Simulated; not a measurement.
# Dy2Cs2Se6Zn2, PBE: a self-consistent calculation at fixed positions

Program: an electronic-structure code (development build), plane waves with its own PAW datasets. The cell is disordered. It was generated, and needn't be a real material.

## Input

Lengths are in Å, energies in eV and positions fractional. Keys for the starting density, mixing and convergence are left out.

```yaml
crystal:
  lattice:
    - [7.813534, -1.319847, -0.553095]
    - [-0.441088, 7.60822, -0.691768]
    - [-1.599381, -0.825521, 6.540161]
  atoms:
    - { symbol: Dy, position: [0.090685, 0.831252, 0.528473] }
    - { symbol: Dy, position: [0.140441, 0.470644, 0.772123] }
    - { symbol: Cs, position: [0.904613, 0.337073, 0.163024] }
    - { symbol: Cs, position: [0.318235, 0.089649, 0.128335] }
    - { symbol: Se, position: [0.546512, 0.556643, 0.793815] }
    - { symbol: Se, position: [0.362107, 0.210993, 0.651907] }
    - { symbol: Se, position: [0.556045, 0.997743, 0.795423] }
    - { symbol: Se, position: [0.730121, 0.517898, 0.531223] }
    - { symbol: Se, position: [0.754684, 0.960613, 0.54675] }
    - { symbol: Se, position: [0.853231, 0.795453, 0.06373] }
    - { symbol: Zn, position: [0.516773, 0.735329, 0.143654] }
    - { symbol: Zn, position: [0.422923, 0.697527, 0.477323] }
kpoints:
  mp_grid: { grid: [3, 3, 3], shift: [0.5, 0.5, 0.5] }
magnetization:
  spin_polarized: false
scf:
  occupations: { method: fermi_dirac }
  lower_state_search: "off"
hamiltonian:
  pseudopotentials: { kind: paw }
  xc: pbe
basis:
  ecutwfc: 420
```

## Result

- Free energy: -72001.5227 eV per cell, -6000.1269 eV per atom (its zero depends on the PAW datasets)
- Energy extrapolated to zero smearing: -72000.6444 eV per cell
- Valence electrons: 178
- k-points at the start of the run: 14
- Spin: not polarised

Electrons near each atom are the smooth valence density's integral over a sphere (radii in Å: Dy 1.40, Cs 1.40, Se 1.40, Zn 1.40). The spheres may overlap, only waves up to 11 Å⁻¹ are summed, and the values aren't ionic charges.

| Atom | Electrons |
|---|---|
| Dy 1 | 17.84 |
| Dy 2 | 17.83 |
| Cs 3 | 6.70 |
| Cs 4 | 6.71 |
| Se 5 | 15.00 |
| Se 6 | 15.04 |
| Se 7 | 14.93 |
| Se 8 | 14.92 |
| Se 9 | 14.86 |
| Se 10 | 14.91 |
| Zn 11 | 11.05 |
| Zn 12 | 11.15 |

Long-wave Fourier components of the smooth valence density, as its integral over the cell times exp(-iG·r), in electrons:

| h k l | d, Å | Re | Im |
|---|---|---|---|
| 1 0 0 | 7.309 | -21.5 | 9.52 |
| 0 1 0 | 7.191 | -2.82 | 34.7 |
| 0 0 1 | 6.269 | -26.0 | 40.7 |
| 1 -1 0 | 6.068 | 16.0 | 4.28 |
| 1 0 -1 | 5.818 | -13.5 | 19.1 |
| 0 1 -1 | 5.527 | -16.4 | 5.09 |
| 1 1 -1 | 4.577 | 1.13 | 13.0 |
| 1 1 0 | 4.519 | -19.5 | 5.38 |
| 1 -1 -1 | 4.471 | 4.48 | 16.6 |
| 1 -1 1 | 4.258 | -1.77 | 13.3 |
| 0 1 1 | 4.195 | 10.7 | -15.1 |
| 1 0 1 | 4.125 | 8.77 | -12.2 |
| 2 0 -1 | 3.751 | -10.7 | 5.11 |
| 2 -1 0 | 3.716 | -12.9 | -4.01 |

This state isn't known to be the ground state.
